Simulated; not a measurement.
# LiIrF6, a composed functional: a self-consistent calculation at fixed positions

Program: an electronic-structure code (development build), plane waves with its own PAW datasets. The cell matches entry 1531409 of the Crystallography Open Database, at 1.040 times its volume per atom.

## Input

Lengths are in Å, energies in eV and positions fractional. Keys for the starting density, mixing and convergence are left out.

```yaml
crystal:
  lattice:
    - [2.563955, 4.4409, 0.0]
    - [-2.563955, 4.4409, 0.0]
    - [-2.563955, 1.480297, 4.601612]
  atoms:
    - { symbol: Li, position: [0.5, 0.0, 0.5] }
    - { symbol: Ir, position: [0.0, 0.0, 0.0] }
    - { symbol: F, position: [0.238, 0.1248, 0.7609] }
    - { symbol: F, position: [0.6372, 0.4771, 0.7609] }
    - { symbol: F, position: [0.8857, 0.8763, 0.7609] }
    - { symbol: F, position: [0.762, 0.8752, 0.2391] }
    - { symbol: F, position: [0.3628, 0.5229, 0.2391] }
    - { symbol: F, position: [0.1143, 0.1237, 0.2391] }
kpoints:
  mp_grid: { grid: [4, 5, 4], shift: [0.0, 0.5, 0.5] }
magnetization:
  spin_polarized: false
scf:
  occupations: { method: fermi_dirac, width: 0.0112 }
  lower_state_search: "off"
hamiltonian:
  pseudopotentials: { kind: paw }
  xc: { exchange: { pbe: 0.64, slater: 0.36 }, correlation: pbe }
basis:
  ecutwfc: 420
```

## Result

- Free energy: -16804.1906 eV per cell, -2100.5238 eV per atom (its zero depends on the PAW datasets)
- Energy extrapolated to zero smearing: -16804.1861 eV per cell
- Valence electrons: 62
- k-points at the start of the run: 40
- Spin: not polarised

Electrons near each atom are the smooth valence density's integral over a sphere (radii in Å: Li 1.40, Ir 1.40, F 0.96). The spheres may overlap, only waves up to 11 Å⁻¹ are summed, and the values aren't ionic charges.

| Atom | Electrons |
|---|---|
| Li 1 | 3.13 |
| Ir 2 | 16.79 |
| F 3 | 6.68 |
| F 4 | 6.68 |
| F 5 | 6.68 |
| F 6 | 6.68 |
| F 7 | 6.68 |
| F 8 | 6.68 |

Long-wave Fourier components of the smooth valence density, as its integral over the cell times exp(-iG·r), in electrons:

| h k l | d, Å | Re | Im |
|---|---|---|---|
| 0 0 1 | 4.602 | 13.2 | 0.00 |
| 0 1 1 | 4.228 | 12.4 | 0.00 |
| 1 1 0 | 4.228 | 12.4 | 0.00 |
| 1 0 0 | 4.228 | 12.4 | 0.00 |
| 0 1 0 | 3.735 | 18.5 | 0.00 |
| 1 0 -1 | 3.735 | 18.5 | 0.00 |
| 1 1 1 | 3.735 | 18.5 | 0.00 |
| 0 1 2 | 2.725 | 6.29 | 0.00 |
| 1 1 -1 | 2.725 | 6.29 | 0.00 |
| 1 0 1 | 2.725 | 6.29 | 0.00 |
| 1 2 1 | 2.564 | -3.83 | 0.00 |
| 1 -1 -1 | 2.564 | -3.83 | 0.00 |
| 2 1 0 | 2.564 | -3.83 | 0.00 |
| 0 1 -1 | 2.345 | 4.61 | 0.00 |

This state isn't known to be the ground state.
